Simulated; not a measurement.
# Gd3NIn, PBE +U: a self-consistent calculation at fixed positions

Program: an electronic-structure code (development build), plane waves with its own PAW datasets. The cell is a slab in vacuum. It was generated, and needn't be a real material.

## Input

Lengths are in Å, energies in eV and positions fractional. Keys for the starting density, mixing and convergence are left out.

```yaml
crystal:
  lattice:
    - [7.039508, 0.0, 0.0]
    - [-0.058499, -4.866972, 0.0]
    - [0.0, 0.0, 18.92183837]
  atoms:
    - { symbol: Gd, position: [0.855935, 0.49549, 0.44921639], spin: 7.0 }
    - { symbol: Gd, position: [0.391245, 0.454406, 0.45540169], spin: 7.0 }
    - { symbol: Gd, position: [0.13257, 0.036372, 0.55078361], spin: 7.0 }
    - { symbol: "N", position: [0.11258, 0.48803, 0.53702706] }
    - { symbol: In, position: [0.641936, 0.017041, 0.54956101] }
kpoints:
  mp_grid: { grid: [3, 4, 1], shift: [0.5, 0.0, 0.0] }
magnetization:
  spin_polarized: true
scf:
  occupations: { method: fermi_dirac }
  lower_state_search: "off"
hamiltonian:
  pseudopotentials: { kind: paw }
  xc: pbe
  hubbard: { projectors: atomic, sites: [{ species: Gd, l: f, u_eff: 5.33 }] }
efield:
  axis: 3
  dipole_correction: true
basis:
  ecutwfc: 420
```

## Result

- Free energy: -33976.9246 eV per cell, -6795.3849 eV per atom (its zero depends on the PAW datasets)
- Energy extrapolated to zero smearing: -33976.8445 eV per cell
- Valence electrons: 72
- k-points at the start of the run: 7
- Spin: collinear
- Total spin moment of the cell: about 23.0 μB

Electrons near each atom are the smooth valence density's integral over a sphere (radii in Å: Gd 1.40, N 1.02, In 1.40). The spheres may overlap, only waves up to 11 Å⁻¹ are summed, and the values aren't ionic charges. The spin moments are the program's own, from other spheres that don't overlap.

| Atom | Electrons | Spin moment, μB |
|---|---|---|
| Gd 1 | 15.62 | 7.09 |
| Gd 2 | 15.64 | 7.14 |
| Gd 3 | 15.69 | 6.91 |
| N 4 | 4.69 | -0.16 |
| In 5 | 11.38 | -0.02 |

Long-wave Fourier components of the smooth valence density, as its integral over the cell times exp(-iG·r), in electrons:

| h k l | d, Å | Re | Im |
|---|---|---|---|
| 0 0 1 | 18.922 | -67.6 | 0.20 |
| 0 0 2 | 9.461 | 55.5 | -0.47 |
| 1 0 0 | 7.039 | 4.39 | -3.21 |
| 1 0 1 | 6.597 | -1.46 | 5.40 |
| 1 0 -1 | 6.597 | -6.71 | 1.03 |
| 0 0 3 | 6.307 | -38.7 | 0.70 |
| 1 0 2 | 5.647 | -1.58 | -7.31 |
| 1 0 -2 | 5.647 | 8.04 | 0.95 |
| 0 1 0 | 4.867 | -7.90 | -8.99 |
| 0 0 4 | 4.731 | 20.4 | -0.75 |
| 0 1 1 | 4.713 | 7.87 | 22.4 |
| 0 1 -1 | 4.713 | 7.47 | -5.41 |
| 1 0 3 | 4.697 | 4.24 | 8.64 |
| 1 0 -3 | 4.697 | -8.17 | -2.62 |

This state isn't known to be the ground state.
